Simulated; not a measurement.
# Tm4Pb2Pd4, PBE: a self-consistent calculation at fixed positions

Program: an electronic-structure code (development build), plane waves with its own PAW datasets. The cell matches entry 1532879 of the Crystallography Open Database, at 1.019 times its volume per atom.

## Input

Lengths are in Å, energies in eV and positions fractional. Keys for the starting density, mixing and convergence are left out.

```yaml
crystal:
  lattice:
    - [7.74965689, 0.0, 0.0]
    - [0.0, 7.74965689, 0.0]
    - [0.0, 0.0, 3.61216658]
  atoms:
    - { symbol: Tm, position: [0.1716, 0.6716, 0.5], spin: 2.0 }
    - { symbol: Tm, position: [0.3284, 0.1716, 0.5], spin: 2.0 }
    - { symbol: Tm, position: [0.8284, 0.3284, 0.5], spin: 2.0 }
    - { symbol: Tm, position: [0.6716, 0.8284, 0.5], spin: 2.0 }
    - { symbol: Pb, position: [0.0, 0.0, 0.0] }
    - { symbol: Pb, position: [0.5, 0.5, 0.0] }
    - { symbol: Pd, position: [0.3706, 0.8706, 0.0], spin: 1.0 }
    - { symbol: Pd, position: [0.1294, 0.3706, 0.0], spin: 1.0 }
    - { symbol: Pd, position: [0.6294, 0.1294, 0.0], spin: 1.0 }
    - { symbol: Pd, position: [0.8706, 0.6294, 0.0], spin: 1.0 }
kpoints:
  mp_grid: { grid: [3, 3, 5], shift: [0.0, 0.0, 0.0] }
magnetization:
  spin_polarized: true
scf:
  occupations: { method: fermi_dirac }
hamiltonian:
  pseudopotentials: { kind: paw }
  xc: pbe
basis:
  ecutwfc: 420
```

## Result

- Free energy: -103358.0972 eV per cell, -10335.8097 eV per atom (its zero depends on the PAW datasets)
- Energy extrapolated to zero smearing: -103357.6364 eV per cell
- Valence electrons: 192
- k-points at the start of the run: 23 (the crystal's symmetry wasn't imposed)
- Spin: collinear
- Total spin moment of the cell: about 5.6 μB

Electrons near each atom are the smooth valence density's integral over a sphere (radii in Å: Tm 1.40, Pb 1.40, Pd 1.40). The spheres may overlap, only waves up to 11 Å⁻¹ are summed, and the values aren't ionic charges. The spin moments are the program's own, from other spheres that don't overlap.

| Atom | Electrons | Spin moment, μB |
|---|---|---|
| Tm 1 | 20.91 | 1.40 |
| Tm 2 | 20.91 | 1.40 |
| Tm 3 | 20.91 | 1.40 |
| Tm 4 | 20.91 | 1.40 |
| Pb 5 | 12.09 | 0.00 |
| Pb 6 | 12.09 | -0.01 |
| Pd 7 | 17.36 | 0.01 |
| Pd 8 | 17.36 | 0.01 |
| Pd 9 | 17.36 | 0.01 |
| Pd 10 | 17.36 | 0.01 |

Long-wave Fourier components of the smooth valence density, as its integral over the cell times exp(-iG·r), in electrons:

| h k l | d, Å | Re | Im |
|---|---|---|---|
| 1 1 0 | 5.480 | -25.0 | 0.00 |
| 1 -1 0 | 5.480 | -25.0 | 0.00 |
| 0 2 0 | 3.875 | -23.8 | 0.00 |
| 2 0 0 | 3.875 | -23.8 | 0.00 |
| 0 0 1 | 3.612 | 1.76 | 0.00 |
| 1 2 0 | 3.466 | -12.4 | 0.00 |
| 1 -2 0 | 3.466 | 12.4 | 0.00 |
| 2 1 0 | 3.466 | 12.4 | 0.00 |
| 2 -1 0 | 3.466 | -12.4 | 0.00 |
| 1 1 1 | 3.016 | 7.08 | 0.00 |
| 1 1 -1 | 3.016 | 7.08 | 0.00 |
| 1 -1 1 | 3.016 | 7.08 | 0.00 |
| 1 -1 -1 | 3.016 | 7.08 | 0.00 |
| 2 2 0 | 2.740 | 31.9 | 0.00 |

This state isn't known to be the ground state. An open f shell has many self-consistent states, and a run often ends in a higher one.
